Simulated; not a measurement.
# As2NbCr, BLYP: a self-consistent calculation at fixed positions

Program: an electronic-structure code (development build), plane waves with its own PAW datasets. The cell is a known structure type with other elements put in, then strained and with its atoms displaced. It was generated, and needn't be a real material.

## Input

Lengths are in Å, energies in eV and positions fractional. Keys for the starting density, mixing and convergence are left out.

```yaml
crystal:
  lattice:
    - [3.602638, -0.007338, -0.007268]
    - [-1.807674, 3.119263, 0.003386]
    - [-0.007815, -2.077533, 5.965714]
  atoms:
    - { symbol: As, position: [0.188111, 0.487398, 0.708382] }
    - { symbol: As, position: [0.654308, 0.479575, 0.247077] }
    - { symbol: Nb, position: [0.975237, 0.939489, 0.000415] }
    - { symbol: Cr, position: [0.62975, 0.007099, 0.508114] }
kpoints:
  mp_grid: { grid: [6, 6, 3], shift: [0.5, 0.5, 0.0] }
magnetization:
  spin_polarized: false
scf:
  occupations: { method: fermi_dirac }
  lower_state_search: "off"
hamiltonian:
  pseudopotentials: { kind: paw }
  xc: blyp
basis:
  ecutwfc: 420
```

## Result

- Free energy: -17680.6788 eV per cell, -4420.1697 eV per atom (its zero depends on the PAW datasets)
- Energy extrapolated to zero smearing: -17680.5860 eV per cell
- Valence electrons: 57
- k-points at the start of the run: 54
- Spin: not polarised

Electrons near each atom are the smooth valence density's integral over a sphere (radii in Å: As 1.40, Nb 1.40, Cr 1.40). The spheres may overlap, only waves up to 11 Å⁻¹ are summed, and the values aren't ionic charges.

| Atom | Electrons |
|---|---|
| As 1 | 14.90 |
| As 2 | 14.71 |
| Nb 3 | 11.53 |
| Cr 4 | 14.13 |

Long-wave Fourier components of the smooth valence density, as its integral over the cell times exp(-iG·r), in electrons:

| h k l | d, Å | Re | Im |
|---|---|---|---|
| 0 0 1 | 5.965 | -4.89 | 0.14 |
| 1 -1 0 | 3.080 | 1.55 | 5.84 |
| 0 1 -1 | 3.070 | -0.13 | 2.46 |
| 1 0 0 | 3.065 | -1.52 | 7.08 |
| 0 0 2 | 2.983 | -2.67 | -6.49 |
| 1 -1 1 | 2.947 | -4.39 | -18.7 |
| 1 0 -1 | 2.944 | -4.97 | -12.3 |
| 0 1 0 | 2.942 | -4.39 | -0.01 |
| 1 -1 -1 | 2.566 | 28.9 | -2.44 |
| 0 1 -2 | 2.557 | 30.7 | -0.44 |
| 1 0 1 | 2.551 | 25.2 | 5.06 |
| 1 0 -2 | 2.353 | 4.60 | 7.22 |
| 0 1 1 | 2.350 | -1.63 | 2.97 |
| 1 -1 2 | 2.350 | 1.93 | 6.62 |

This state isn't known to be the ground state.
